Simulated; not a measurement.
# Si4S4, PBE: a self-consistent calculation at fixed positions

Program: an electronic-structure code (development build), plane waves with its own PAW datasets. The cell is a known structure type with other elements put in, at an estimated volume. It was generated, and needn't be a real material. It carries a charge of +1 e.

## Input

Lengths are in Å, energies in eV and positions fractional. Keys for the starting density, mixing and convergence are left out.

```yaml
crystal:
  lattice:
    - [4.064612, 0.0, 0.0]
    - [0.0, 9.735673, 0.0]
    - [0.0, 0.0, 3.60445]
  atoms:
    - { symbol: Si, position: [0.125, 0.121, 0.0], spin: 0.125 }
    - { symbol: Si, position: [0.875, 0.879, 0.0], spin: 0.125 }
    - { symbol: Si, position: [0.625, 0.379, 0.5], spin: 0.125 }
    - { symbol: Si, position: [0.375, 0.621, 0.5], spin: 0.125 }
    - { symbol: S, position: [0.995, 0.355, 0.0], spin: 0.125 }
    - { symbol: S, position: [0.005, 0.645, 0.0], spin: 0.125 }
    - { symbol: S, position: [0.495, 0.145, 0.5], spin: 0.125 }
    - { symbol: S, position: [0.505, 0.855, 0.5], spin: 0.125 }
kpoints:
  mp_grid: { grid: [5, 2, 5], shift: [0.0, 0.0, 0.0] }
magnetization:
  spin_polarized: true
scf:
  occupations: { method: fermi_dirac, width: 0.0222 }
hamiltonian:
  pseudopotentials: { kind: paw }
  xc: pbe
basis:
  ecutwfc: 420
total_charge: 1.0
```

## Result

- Free energy: -6159.0823 eV per cell, -769.8853 eV per atom (its zero depends on the PAW datasets)
- Energy extrapolated to zero smearing: -6159.0777 eV per cell
- Valence electrons: 39
- k-points at the start of the run: 18
- Spin: collinear, with every site's spin moment under 0.01 μB

Electrons near each atom are the smooth valence density's integral over a sphere (radii in Å: Si 1.40, S 1.32). The spheres may overlap, only waves up to 11 Å⁻¹ are summed, and the values aren't ionic charges.

| Atom | Electrons |
|---|---|
| Si 1 | 3.18 |
| Si 2 | 3.18 |
| Si 3 | 3.18 |
| Si 4 | 3.18 |
| S 5 | 5.34 |
| S 6 | 5.34 |
| S 7 | 5.34 |
| S 8 | 5.34 |

Long-wave Fourier components of the smooth valence density, as the integral over the cell of the density times exp(-iG·r), in electrons:

| h k l | d, Å | Re | Im |
|---|---|---|---|
| 0 2 0 | 4.868 | -3.82 | 0.00 |
| 1 1 0 | 3.751 | -5.06 | 0.00 |
| 1 -1 0 | 3.751 | -5.06 | 0.00 |
| 0 1 1 | 3.380 | -3.64 | 0.00 |
| 0 1 -1 | 3.380 | -3.64 | 0.00 |
| 1 2 0 | 3.120 | -3.36 | 0.00 |
| 1 -2 0 | 3.120 | 3.36 | 0.00 |
| 1 0 1 | 2.697 | 10.7 | 0.00 |
| 1 0 -1 | 2.697 | 10.7 | 0.00 |
| 1 1 1 | 2.599 | -0.86 | 0.00 |
| 1 1 -1 | 2.599 | -0.86 | 0.00 |
| 1 -1 1 | 2.599 | 0.86 | 0.00 |
| 1 -1 -1 | 2.599 | 0.86 | 0.00 |
| 1 3 0 | 2.536 | 5.86 | 0.00 |

This state isn't known to be the ground state.
